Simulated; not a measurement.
# Tl4SrCaO8, a composed functional: a self-consistent calculation at fixed positions

Program: an electronic-structure code (development build), plane waves with its own PAW datasets. The cell is a crystal's, with a point defect. It was generated, and needn't be a real material.

## Input

Lengths are in Å, energies in eV and positions fractional. Keys for the starting density, mixing and convergence are left out.

```yaml
crystal:
  lattice:
    - [3.368265, -0.077658, 0.065172]
    - [1.812826, -5.686185, -0.044938]
    - [-0.205362, -0.147408, -10.703502]
  atoms:
    - { symbol: Tl, position: [0.374915, 0.229704, 0.895712] }
    - { symbol: Tl, position: [0.578163, 0.726651, 0.405677] }
    - { symbol: Tl, position: [0.584531, 0.776375, 0.068776] }
    - { symbol: Tl, position: [0.38425, 0.269138, 0.597806] }
    - { symbol: Sr, position: [0.149341, 0.820496, 0.753589] }
    - { symbol: Ca, position: [0.956141, 0.225859, 0.266498] }
    - { symbol: O, position: [0.247839, 0.47133, 0.382953] }
    - { symbol: O, position: [0.73248, 0.542855, 0.876357] }
    - { symbol: O, position: [0.686594, 0.556999, 0.622744] }
    - { symbol: O, position: [0.338551, 0.452792, 0.126743] }
    - { symbol: O, position: [0.988112, 0.992335, 0.993384] }
    - { symbol: O, position: [0.946368, 0.990274, 0.484514] }
    - { symbol: O, position: [0.431766, 0.080257, 0.772653] }
    - { symbol: O, position: [0.510969, 0.946934, 0.261709] }
kpoints:
  mp_grid: { grid: [6, 3, 2], shift: [0.0, 0.0, 0.5] }
magnetization:
  spin_polarized: false
scf:
  occupations: { method: fermi_dirac }
  lower_state_search: "off"
hamiltonian:
  pseudopotentials: { kind: paw }
  xc: { exchange: r2scan, correlation: pbesol }
basis:
  ecutwfc: 500
```

## Result

- Free energy: -55829.9385 eV per cell, -3987.8528 eV per atom (its zero depends on the PAW datasets)
- Energy extrapolated to zero smearing: -55829.9256 eV per cell
- Valence electrons: 120
- k-points at the start of the run: 18
- Spin: not polarised

Electrons near each atom are the smooth valence density's integral over a sphere (radii in Å: Tl 1.40, Sr 1.40, Ca 1.40, O 0.95). The spheres may overlap, only waves up to 11 Å⁻¹ are summed, and the values aren't ionic charges.

| Atom | Electrons |
|---|---|
| Tl 1 | 12.40 |
| Tl 2 | 11.40 |
| Tl 3 | 11.18 |
| Tl 4 | 11.17 |
| Sr 5 | 8.32 |
| Ca 6 | 8.60 |
| O 7 | 5.63 |
| O 8 | 5.59 |
| O 9 | 5.58 |
| O 10 | 5.50 |
| O 11 | 5.69 |
| O 12 | 5.54 |
| O 13 | 6.26 |
| O 14 | 5.77 |

Long-wave Fourier components of the smooth valence density, as its integral over the cell times exp(-iG·r), in electrons:

| h k l | d, Å | Re | Im |
|---|---|---|---|
| 0 0 1 | 10.694 | 0.07 | 2.04 |
| 0 1 0 | 5.641 | 4.41 | -0.53 |
| 0 0 2 | 5.347 | 2.32 | 7.80 |
| 0 1 1 | 5.050 | 12.4 | 2.04 |
| 0 1 -1 | 4.931 | -2.29 | -0.77 |
| 0 1 2 | 3.938 | -2.80 | 9.27 |
| 0 1 -2 | 3.826 | -2.90 | 2.71 |
| 0 0 3 | 3.565 | 2.90 | -0.53 |
| 1 1 0 | 3.265 | -10.4 | -5.23 |
| 1 0 0 | 3.183 | -19.3 | -4.64 |
| 1 1 -1 | 3.150 | 4.40 | -0.41 |
| 1 1 1 | 3.097 | -9.38 | -2.56 |
| 1 0 -1 | 3.090 | -6.13 | 2.00 |
| 0 1 3 | 3.054 | 29.0 | 2.75 |

This state isn't known to be the ground state.
